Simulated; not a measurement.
# Dy4InGe4Ni2, r2SCAN: a self-consistent calculation at fixed positions

Program: an electronic-structure code (development build), plane waves with its own PAW datasets. The cell is a known structure type with other elements put in, at an estimated volume. It was generated, and needn't be a real material.

## Input

Lengths are in Å, energies in eV and positions fractional. Keys for the starting density, mixing and convergence are left out.

```yaml
crystal:
  lattice:
    - [0.0, 4.269271, 0.0]
    - [7.799267, -2.134636, 0.0]
    - [2.258039, 0.0, -6.734899]
  atoms:
    - { symbol: Dy, position: [0.4094, 0.8188, 0.38885] }
    - { symbol: Dy, position: [0.5906, 0.1812, 0.61115] }
    - { symbol: Dy, position: [0.3447, 0.6894, 0.93666] }
    - { symbol: Dy, position: [0.6553, 0.3106, 0.06334] }
    - { symbol: In, position: [0.0, 0.0, 0.0] }
    - { symbol: Ge, position: [0.20088, 0.40176, 0.7371] }
    - { symbol: Ge, position: [0.79912, 0.59824, 0.2629] }
    - { symbol: Ge, position: [0.06519, 0.13038, 0.33771] }
    - { symbol: Ge, position: [0.93481, 0.86962, 0.66229] }
    - { symbol: Ni, position: [0.21809, 0.43618, 0.3616] }
    - { symbol: Ni, position: [0.78191, 0.56382, 0.6384] }
kpoints:
  mp_grid: { grid: [5, 3, 3], shift: [0.0, 0.0, 0.0] }
magnetization:
  spin_polarized: false
scf:
  occupations: { method: fermi_dirac }
  lower_state_search: standard
hamiltonian:
  pseudopotentials: { kind: paw }
  xc: r2scan
basis:
  ecutwfc: 500
```

## Result

- Free energy: -76976.5287 eV per cell, -6997.8662 eV per atom (its zero depends on the PAW datasets)
- Energy extrapolated to zero smearing: -76975.9117 eV per cell
- Valence electrons: 185
- k-points at the start of the run: 23
- Spin: not polarised

Electrons near each atom are the smooth valence density's integral over a sphere (radii in Å: Dy 1.40, In 1.40, Ge 1.40, Ni 1.38). The spheres may overlap, only waves up to 11 Å⁻¹ are summed, and the values aren't ionic charges.

| Atom | Electrons |
|---|---|
| Dy 1 | 17.87 |
| Dy 2 | 17.87 |
| Dy 3 | 17.85 |
| Dy 4 | 17.85 |
| In 5 | 11.45 |
| Ge 6 | 13.13 |
| Ge 7 | 13.13 |
| Ge 8 | 13.21 |
| Ge 9 | 13.21 |
| Ni 10 | 17.72 |
| Ni 11 | 17.72 |

Long-wave Fourier components of the smooth valence density, as its integral over the cell times exp(-iG·r), in electrons:

| h k l | d, Å | Re | Im |
|---|---|---|---|
| 0 1 0 | 7.395 | -21.6 | 0.00 |
| 0 0 1 | 6.735 | -20.4 | 0.00 |
| 0 1 1 | 6.023 | -2.81 | 0.00 |
| 0 1 -1 | 4.340 | 4.47 | 0.00 |
| 1 -1 0 | 4.102 | 0.66 | 0.00 |
| 1 0 0 | 4.102 | 0.64 | 0.00 |
| 0 2 1 | 3.789 | -9.89 | 0.00 |
| 0 2 0 | 3.697 | -4.18 | 0.00 |
| 1 -1 -1 | 3.649 | -12.0 | 0.00 |
| 1 0 1 | 3.649 | -12.0 | 0.00 |
| 0 1 2 | 3.515 | -1.99 | 0.00 |
| 1 0 -1 | 3.374 | 7.30 | 0.00 |
| 1 -1 1 | 3.374 | 7.33 | 0.00 |
| 0 0 2 | 3.367 | -2.64 | 0.00 |

This state isn't known to be the ground state.
